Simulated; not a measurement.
# Si6Zr3Cu4, r2SCAN: a self-consistent calculation at fixed positions

Program: an electronic-structure code (development build), plane waves with its own PAW datasets. The cell is strained, with displaced atoms. It was generated, and needn't be a real material.

## Input

Lengths are in Å, energies in eV and positions fractional. Keys for the starting density, mixing and convergence are left out.

```yaml
crystal:
  lattice:
    - [-0.013599, 3.731526, 0.001679]
    - [3.599949, -0.013599, -0.015192]
    - [1.850526, 1.852627, -13.666365]
  atoms:
    - { symbol: Si, position: [0.850696, 0.846683, 0.282205] }
    - { symbol: Si, position: [0.189937, 0.134995, 0.712435] }
    - { symbol: Zr, position: [0.961491, 0.001171, 0.997009] }
    - { symbol: Si, position: [0.768096, 0.233727, 0.501556] }
    - { symbol: Si, position: [0.233818, 0.713492, 0.504825] }
    - { symbol: Si, position: [0.451135, 0.445976, 0.077004] }
    - { symbol: Si, position: [0.557419, 0.57712, 0.926834] }
    - { symbol: Cu, position: [0.607309, 0.091317, 0.811274] }
    - { symbol: Cu, position: [0.067694, 0.570445, 0.821889] }
    - { symbol: Cu, position: [0.414567, 0.901744, 0.184738] }
    - { symbol: Cu, position: [0.900335, 0.411183, 0.185805] }
    - { symbol: Zr, position: [0.318247, 0.349574, 0.346174] }
    - { symbol: Zr, position: [0.690493, 0.669624, 0.651655] }
kpoints:
  mp_grid: { grid: [5, 5, 2], shift: [0.5, 0.5, 0.5] }
magnetization:
  spin_polarized: false
scf:
  occupations: { method: fermi_dirac, width: 0.0506 }
  lower_state_search: "off"
hamiltonian:
  pseudopotentials: { kind: paw }
  xc: r2scan
basis:
  ecutwfc: 500
```

## Result

- Free energy: -42949.5608 eV per cell, -3303.8124 eV per atom (its zero depends on the PAW datasets)
- Energy extrapolated to zero smearing: -42949.5471 eV per cell
- Valence electrons: 136
- k-points at the start of the run: 25
- Spin: not polarised

Electrons near each atom are the smooth valence density's integral over a sphere (radii in Å: Si 1.40, Zr 1.40, Cu 1.40). The spheres may overlap, only waves up to 11 Å⁻¹ are summed, and the values aren't ionic charges.

| Atom | Electrons |
|---|---|
| Si 1 | 4.01 |
| Si 2 | 3.86 |
| Zr 3 | 10.24 |
| Si 4 | 3.52 |
| Si 5 | 3.51 |
| Si 6 | 4.09 |
| Si 7 | 4.20 |
| Cu 8 | 19.23 |
| Cu 9 | 19.19 |
| Cu 10 | 19.29 |
| Cu 11 | 19.30 |
| Zr 12 | 10.21 |
| Zr 13 | 10.30 |

Long-wave Fourier components of the smooth valence density, as its integral over the cell times exp(-iG·r), in electrons:

| h k l | d, Å | Re | Im |
|---|---|---|---|
| 0 0 1 | 13.659 | 25.8 | -0.02 |
| 0 0 2 | 6.830 | -41.1 | 0.27 |
| 0 0 3 | 4.553 | -39.0 | 2.40 |
| 1 0 0 | 3.697 | 1.40 | 6.40 |
| 1 0 1 | 3.697 | -2.85 | 5.39 |
| 0 1 1 | 3.573 | 1.82 | 0.90 |
| 0 1 0 | 3.565 | -3.25 | -0.24 |
| 1 0 -1 | 3.454 | 18.1 | 0.67 |
| 1 0 2 | 3.452 | 15.1 | 1.60 |
| 0 0 4 | 3.415 | -4.59 | 0.56 |
| 0 1 2 | 3.357 | 15.6 | -0.63 |
| 0 1 -1 | 3.338 | 11.9 | -0.94 |
| 1 0 -2 | 3.083 | -2.32 | -5.20 |
| 1 0 3 | 3.080 | -4.04 | 0.36 |

This state isn't known to be the ground state.
